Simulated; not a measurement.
# Os4Hf4Ni4, PBE: a self-consistent calculation at fixed positions

Program: an electronic-structure code (development build), plane waves with its own PAW datasets. The cell is a known structure type with other elements put in, then strained and with its atoms displaced. It was generated, and needn't be a real material.

## Input

Lengths are in Å, energies in eV and positions fractional. Keys for the starting density, mixing and convergence are left out.

```yaml
crystal:
  lattice:
    - [6.263899, -0.27119, 0.131376]
    - [-0.160793, 3.791509, -0.072007]
    - [0.150574, -0.139192, 7.303544]
  atoms:
    - { symbol: Os, position: [0.75056, 0.239159, 0.624214] }
    - { symbol: Os, position: [0.743774, 0.751329, 0.123956] }
    - { symbol: Os, position: [0.247462, 0.262879, 0.875703] }
    - { symbol: Os, position: [0.244858, 0.748903, 0.3844] }
    - { symbol: Hf, position: [0.025834, 0.254867, 0.176787] }
    - { symbol: Hf, position: [0.474823, 0.761874, 0.678574] }
    - { symbol: Hf, position: [0.534179, 0.256979, 0.323733] }
    - { symbol: Hf, position: [0.975963, 0.744555, 0.821135] }
    - { symbol: Ni, position: [0.14441, 0.24989, 0.561019] }
    - { symbol: Ni, position: [0.35384, 0.742419, 0.05666] }
    - { symbol: Ni, position: [0.648522, 0.259004, 0.934382] }
    - { symbol: Ni, position: [0.847168, 0.75973, 0.437318] }
kpoints:
  mp_grid: { grid: [3, 5, 3], shift: [0.5, 0.5, 0.5] }
magnetization:
  spin_polarized: false
scf:
  occupations: { method: fermi_dirac }
  lower_state_search: "off"
hamiltonian:
  pseudopotentials: { kind: paw }
  xc: pbe
basis:
  ecutwfc: 420
```

## Result

- Free energy: -131782.2170 eV per cell, -10981.8514 eV per atom (its zero depends on the PAW datasets)
- Energy extrapolated to zero smearing: -131782.0391 eV per cell
- Valence electrons: 240
- k-points at the start of the run: 23
- Spin: not polarised

Electrons near each atom are the smooth valence density's integral over a sphere (radii in Å: Os 1.40, Hf 1.40, Ni 1.38). The spheres may overlap, only waves up to 11 Å⁻¹ are summed, and the values aren't ionic charges.

| Atom | Electrons |
|---|---|
| Os 1 | 15.43 |
| Os 2 | 15.39 |
| Os 3 | 15.43 |
| Os 4 | 15.30 |
| Hf 5 | 24.39 |
| Hf 6 | 24.46 |
| Hf 7 | 24.38 |
| Hf 8 | 24.42 |
| Ni 9 | 18.31 |
| Ni 10 | 18.20 |
| Ni 11 | 18.25 |
| Ni 12 | 18.29 |

Long-wave Fourier components of the smooth valence density, as its integral over the cell times exp(-iG·r), in electrons:

| h k l | d, Å | Re | Im |
|---|---|---|---|
| 0 0 1 | 7.295 | -0.58 | 1.61 |
| 1 0 0 | 6.243 | 0.21 | 1.71 |
| 1 0 1 | 4.838 | 3.78 | -1.01 |
| 1 0 -1 | 4.654 | 0.05 | -0.60 |
| 0 1 0 | 3.779 | -1.43 | 0.01 |
| 0 0 2 | 3.648 | -4.00 | 1.37 |
| 0 1 -1 | 3.405 | 13.4 | -1.35 |
| 1 -1 0 | 3.361 | -1.37 | 3.09 |
| 0 1 1 | 3.308 | -21.1 | 1.47 |
| 1 0 2 | 3.205 | -2.78 | -2.59 |
| 2 0 0 | 3.122 | 13.5 | -4.20 |
| 1 1 0 | 3.119 | 0.54 | 0.63 |
| 1 -1 1 | 3.116 | -8.21 | -2.43 |
| 1 0 -2 | 3.097 | 2.45 | -1.63 |

This state isn't known to be the ground state.
